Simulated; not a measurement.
# Cl6H2, a composed functional: a self-consistent calculation at fixed positions

Program: an electronic-structure code (development build), plane waves with its own PAW datasets. The cell is a known structure type with other elements put in, then strained and with its atoms displaced. It was generated, and needn't be a real material.

## Input

Lengths are in Å, energies in eV and positions fractional. Keys for the starting density, mixing and convergence are left out.

```yaml
crystal:
  lattice:
    - [6.720826, -0.017093, -0.069658]
    - [-3.375216, 5.945912, 0.11126]
    - [-0.039764, 0.05038, 3.859164]
  atoms:
    - { symbol: Cl, position: [0.338389, 0.27297, 0.228456] }
    - { symbol: Cl, position: [0.10842, 0.361579, 0.795995] }
    - { symbol: Cl, position: [0.671528, 0.077258, 0.222204] }
    - { symbol: Cl, position: [0.619171, 0.75436, 0.807158] }
    - { symbol: Cl, position: [0.894052, 0.639903, 0.23629] }
    - { symbol: Cl, position: [0.328056, 0.937023, 0.757733] }
    - { symbol: H, position: [0.419339, 0.690966, 0.209106] }
    - { symbol: H, position: [0.668323, 0.310627, 0.734352] }
kpoints:
  mp_grid: { grid: [3, 3, 5], shift: [0.5, 0.5, 0.0] }
magnetization:
  spin_polarized: false
scf:
  occupations: { method: fermi_dirac, width: 0.1053 }
  lower_state_search: "off"
hamiltonian:
  pseudopotentials: { kind: paw }
  xc: { exchange: r2scan, correlation: pbe }
basis:
  ecutwfc: 500
```

## Result

- Free energy: -6525.4193 eV per cell, -815.6774 eV per atom (its zero depends on the PAW datasets)
- Energy extrapolated to zero smearing: -6525.2671 eV per cell
- Valence electrons: 44
- k-points at the start of the run: 23
- Spin: not polarised

Electrons near each atom are the smooth valence density's integral over a sphere (radii in Å: Cl 1.28, H 0.66). The spheres may overlap, only waves up to 11 Å⁻¹ are summed, and the values aren't ionic charges.

| Atom | Electrons |
|---|---|
| Cl 1 | 5.95 |
| Cl 2 | 5.96 |
| Cl 3 | 6.00 |
| Cl 4 | 5.98 |
| Cl 5 | 5.97 |
| Cl 6 | 5.97 |
| H 7 | 0.34 |
| H 8 | 0.30 |

Long-wave Fourier components of the smooth valence density, as its integral over the cell times exp(-iG·r), in electrons:

| h k l | d, Å | Re | Im |
|---|---|---|---|
| 0 1 0 | 5.936 | 1.81 | -0.34 |
| 1 -1 0 | 5.859 | -1.01 | 1.68 |
| 1 0 0 | 5.836 | -4.62 | -0.73 |
| 0 0 1 | 3.858 | 5.02 | -0.42 |
| 1 -2 0 | 3.417 | -8.83 | 0.33 |
| 1 1 0 | 3.403 | -13.1 | -0.46 |
| 2 -1 0 | 3.360 | -2.70 | -3.31 |
| 0 1 1 | 3.273 | -4.17 | 1.09 |
| 1 -1 -1 | 3.268 | 6.95 | 3.13 |
| 1 0 -1 | 3.226 | -5.72 | 0.97 |
| 1 0 1 | 3.211 | 4.43 | -0.28 |
| 0 1 -1 | 3.197 | 3.54 | -0.71 |
| 1 -1 1 | 3.178 | -5.67 | 0.73 |
| 0 2 0 | 2.968 | -3.99 | 0.62 |

This state isn't known to be the ground state.
